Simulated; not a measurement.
# F6INi, PBE: a self-consistent calculation at fixed positions

Program: an electronic-structure code (development build), plane waves with its own PAW datasets. The cell is a known structure type with other elements put in, at an estimated volume. It was generated, and needn't be a real material.

## Input

Lengths are in Å, energies in eV and positions fractional. Keys for the starting density, mixing and convergence are left out.

```yaml
crystal:
  lattice:
    - [5.28428608, 0.0, 0.0]
    - [-2.56806726, 4.67515082, 0.0]
    - [0.06987204, -2.78811032, 4.99271589]
  atoms:
    - { symbol: F, position: [0.2508, 0.8537, 0.7367] }
    - { symbol: F, position: [0.7492, 0.1463, 0.2633] }
    - { symbol: F, position: [0.5758, 0.4399, 0.7232] }
    - { symbol: F, position: [0.4242, 0.5601, 0.2768] }
    - { symbol: F, position: [0.8644, 0.1243, 0.7376] }
    - { symbol: F, position: [0.1356, 0.8757, 0.2624] }
    - { symbol: I, position: [0.0, 0.0, 0.0] }
    - { symbol: Ni, position: [0.5, 0.0, 0.5] }
kpoints:
  mp_grid: { grid: [4, 5, 4], shift: [0.5, 0.5, 0.0] }
magnetization:
  spin_polarized: false
scf:
  occupations: { method: fermi_dirac }
  lower_state_search: "off"
hamiltonian:
  pseudopotentials: { kind: paw }
  xc: pbe
basis:
  ecutwfc: 420
```

## Result

- Free energy: -18196.6023 eV per cell, -2274.5753 eV per atom (its zero depends on the PAW datasets)
- Energy extrapolated to zero smearing: -18196.5202 eV per cell
- Valence electrons: 77
- k-points at the start of the run: 40
- Spin: not polarised

Electrons near each atom are the smooth valence density's integral over a sphere (radii in Å: F 0.96, I 1.40, Ni 1.38). The spheres may overlap, only waves up to 11 Å⁻¹ are summed, and the values aren't ionic charges.

| Atom | Electrons |
|---|---|
| F 1 | 6.64 |
| F 2 | 6.64 |
| F 3 | 6.62 |
| F 4 | 6.62 |
| F 5 | 6.65 |
| F 6 | 6.65 |
| I 7 | 14.72 |
| Ni 8 | 17.70 |

Long-wave Fourier components of the smooth valence density, as its integral over the cell times exp(-iG·r), in electrons:

| h k l | d, Å | Re | Im |
|---|---|---|---|
| 0 0 1 | 4.993 | -6.77 | 0.00 |
| 1 0 0 | 4.486 | -5.83 | 0.00 |
| 1 -1 0 | 4.385 | -5.22 | 0.00 |
| 0 1 -1 | 4.373 | -5.62 | 0.00 |
| 0 1 0 | 4.082 | 31.5 | 0.00 |
| 1 -1 1 | 3.879 | 30.2 | 0.00 |
| 1 0 -1 | 3.846 | 30.0 | 0.00 |
| 1 0 1 | 2.988 | 22.0 | 0.00 |
| 1 -1 -1 | 2.914 | 18.6 | 0.00 |
| 0 1 -2 | 2.831 | 19.1 | 0.00 |
| 1 1 -1 | 2.697 | 12.1 | 0.00 |
| 1 -2 1 | 2.663 | 4.69 | 0.00 |
| 2 -1 0 | 2.641 | 5.13 | 0.00 |
| 0 1 1 | 2.599 | -0.55 | 0.00 |

This state isn't known to be the ground state.
